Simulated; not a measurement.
# Nb4O5FK, PBE: a self-consistent calculation at fixed positions

Program: an electronic-structure code (development build), plane waves with its own PAW datasets. The cell matches entry 1520792 of the Crystallography Open Database, at 1.011 times its volume per atom.

## Input

Lengths are in Å, energies in eV and positions fractional. Keys for the starting density, mixing and convergence are left out.

```yaml
crystal:
  lattice:
    - [4.17026, 0.0, 0.0]
    - [0.0, 4.17026, 0.0]
    - [0.0, 0.0, 8.407766]
  atoms:
    - { symbol: Nb, position: [0.5, 0.0, 0.0] }
    - { symbol: Nb, position: [0.0, 0.5, 0.0] }
    - { symbol: O, position: [0.0, 0.0, 0.0] }
    - { symbol: Nb, position: [0.5, 0.5, 0.2396] }
    - { symbol: Nb, position: [0.5, 0.5, 0.7604] }
    - { symbol: F, position: [0.5, 0.5, 0.5] }
    - { symbol: O, position: [0.0, 0.5, 0.252] }
    - { symbol: O, position: [0.5, 0.0, 0.252] }
    - { symbol: O, position: [0.0, 0.5, 0.748] }
    - { symbol: O, position: [0.5, 0.0, 0.748] }
    - { symbol: K, position: [0.0, 0.0, 0.5] }
kpoints:
  mp_grid: { grid: [4, 4, 2], shift: [0.0, 0.0, 0.0] }
magnetization:
  spin_polarized: false
scf:
  occupations: { method: methfessel_paxton, width: 0.0848 }
  lower_state_search: "off"
hamiltonian:
  pseudopotentials: { kind: paw }
  xc: pbe
basis:
  ecutwfc: 420
```

## Result

- Free energy: -23402.8390 eV per cell, -2127.5308 eV per atom (its zero depends on the PAW datasets)
- Energy extrapolated to zero smearing: -23402.8373 eV per cell
- Valence electrons: 98
- k-points at the start of the run: 12
- Spin: not polarised

Electrons near each atom are the smooth valence density's integral over a sphere (radii in Å: Nb 1.40, O 0.95, F 0.96, K 1.40). The spheres may overlap, only waves up to 11 Å⁻¹ are summed, and the values aren't ionic charges.

| Atom | Electrons |
|---|---|
| Nb 1 | 11.77 |
| Nb 2 | 11.77 |
| O 3 | 5.82 |
| Nb 4 | 11.60 |
| Nb 5 | 11.60 |
| F 6 | 6.73 |
| O 7 | 5.73 |
| O 8 | 5.73 |
| O 9 | 5.73 |
| O 10 | 5.73 |
| K 11 | 7.84 |

Long-wave Fourier components of the smooth valence density, as the integral over the cell of the density times exp(-iG·r), in electrons:

| h k l | d, Å | Re | Im |
|---|---|---|---|
| 0 0 1 | 8.408 | 15.7 | 0.00 |
| 0 0 2 | 4.204 | -2.54 | 0.00 |
| 0 1 0 | 4.170 | -12.7 | 0.00 |
| 1 0 0 | 4.170 | -12.7 | 0.00 |
| 0 1 1 | 3.736 | 3.49 | 0.00 |
| 0 1 -1 | 3.736 | 3.49 | 0.00 |
| 1 0 1 | 3.736 | 3.49 | 0.00 |
| 1 0 -1 | 3.736 | 3.49 | 0.00 |
| 0 1 2 | 2.961 | 16.7 | 0.00 |
| 0 1 -2 | 2.961 | 16.7 | 0.00 |
| 1 0 2 | 2.961 | 16.7 | 0.00 |
| 1 0 -2 | 2.961 | 16.7 | 0.00 |
| 1 1 0 | 2.949 | -2.76 | 0.00 |
| 1 -1 0 | 2.949 | -2.76 | 0.00 |

This state isn't known to be the ground state.
